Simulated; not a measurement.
# ScHf7O16, PBE: a self-consistent calculation at fixed positions

Program: an electronic-structure code (development build), plane waves with its own PAW datasets. The cell is a crystal's, with a point defect. It was generated, and needn't be a real material.

## Input

Lengths are in Å, energies in eV and positions fractional. Keys for the starting density, mixing and convergence are left out.

```yaml
crystal:
  lattice:
    - [0.0, 5.04977589, 5.04977589]
    - [5.04977589, 0.0, 5.04977589]
    - [5.04977589, 5.04977589, 0.0]
  atoms:
    - { symbol: Sc, position: [0.0, 0.0, 0.0] }
    - { symbol: Hf, position: [0.0, 0.0, 0.5] }
    - { symbol: Hf, position: [0.0, 0.5, 0.0] }
    - { symbol: Hf, position: [0.0, 0.5, 0.5] }
    - { symbol: Hf, position: [0.5, 0.0, 0.0] }
    - { symbol: Hf, position: [0.5, 0.0, 0.5] }
    - { symbol: Hf, position: [0.5, 0.5, 0.0] }
    - { symbol: Hf, position: [0.5, 0.5, 0.5] }
    - { symbol: O, position: [0.125543089, 0.125543089, 0.125543089], spin: 0.125 }
    - { symbol: O, position: [0.125543089, 0.125543089, 0.623370732], spin: 0.125 }
    - { symbol: O, position: [0.125543089, 0.623370732, 0.125543089], spin: 0.125 }
    - { symbol: O, position: [0.125, 0.625, 0.625] }
    - { symbol: O, position: [0.623370732, 0.125543089, 0.125543089], spin: 0.125 }
    - { symbol: O, position: [0.625, 0.125, 0.625] }
    - { symbol: O, position: [0.625, 0.625, 0.125] }
    - { symbol: O, position: [0.625, 0.625, 0.625] }
    - { symbol: O, position: [0.375, 0.375, 0.375] }
    - { symbol: O, position: [0.375, 0.375, 0.875] }
    - { symbol: O, position: [0.375, 0.875, 0.375] }
    - { symbol: O, position: [0.376629268, 0.874456911, 0.874456911], spin: 0.125 }
    - { symbol: O, position: [0.875, 0.375, 0.375] }
    - { symbol: O, position: [0.874456911, 0.376629268, 0.874456911], spin: 0.125 }
    - { symbol: O, position: [0.874456911, 0.874456911, 0.376629268], spin: 0.125 }
    - { symbol: O, position: [0.874456911, 0.874456911, 0.874456911], spin: 0.125 }
kpoints:
  mp_grid: { grid: [3, 3, 3], shift: [0.0, 0.0, 0.0] }
magnetization:
  spin_polarized: true
scf:
  occupations: { method: gaussian, width: 0.0429 }
hamiltonian:
  pseudopotentials: { kind: paw }
  xc: pbe
basis:
  ecutwfc: 420
```

## Result

- Free energy: -121303.4127 eV per cell, -5054.3089 eV per atom (its zero depends on the PAW datasets)
- Energy extrapolated to zero smearing: -121303.4105 eV per cell
- Valence electrons: 289
- k-points at the start of the run: 4
- Spin: collinear, with every site's spin moment under 0.01 μB

Electrons near each atom are the smooth valence density's integral over a sphere (radii in Å: Sc 1.40, Hf 1.40, O 0.95). The spheres may overlap, only waves up to 11 Å⁻¹ are summed, and the values aren't ionic charges.

| Atom | Electrons |
|---|---|
| Sc 1 | 9.89 |
| Hf 2 | 24.19 |
| Hf 3 | 24.19 |
| Hf 4 | 24.19 |
| Hf 5 | 24.19 |
| Hf 6 | 24.19 |
| Hf 7 | 24.19 |
| Hf 8 | 24.18 |
| O 9 | 5.79 |
| O 10 | 5.79 |
| O 11 | 5.79 |
| O 12 | 5.82 |
| O 13 | 5.79 |
| O 14 | 5.82 |
| O 15 | 5.82 |
| O 16 | 5.82 |
| O 17 | 5.82 |
| O 18 | 5.82 |
| O 19 | 5.82 |
| O 20 | 5.79 |
| O 21 | 5.82 |
| O 22 | 5.79 |
| O 23 | 5.79 |
| O 24 | 5.79 |

Long-wave Fourier components of the smooth valence density, as its integral over the cell times exp(-iG·r), in electrons:

| h k l | d, Å | Re | Im |
|---|---|---|---|
| 0 0 1 | 5.831 | -13.8 | 0.00 |
| 0 1 0 | 5.831 | -13.8 | 0.00 |
| 1 0 0 | 5.831 | -13.8 | 0.00 |
| 1 1 1 | 5.831 | -13.8 | 0.00 |
| 0 1 1 | 5.050 | -13.6 | 0.00 |
| 1 0 1 | 5.050 | -13.6 | 0.00 |
| 1 1 0 | 5.050 | -13.6 | 0.00 |
| 0 1 -1 | 3.571 | -11.9 | 0.00 |
| 1 0 -1 | 3.571 | -11.9 | 0.00 |
| 1 1 2 | 3.571 | -11.9 | 0.00 |
| 1 2 1 | 3.571 | -11.9 | 0.00 |
| 1 -1 0 | 3.571 | -11.9 | 0.00 |
| 2 1 1 | 3.571 | -11.9 | 0.00 |
| 0 1 2 | 3.045 | -11.2 | 0.00 |

This state isn't known to be the ground state.
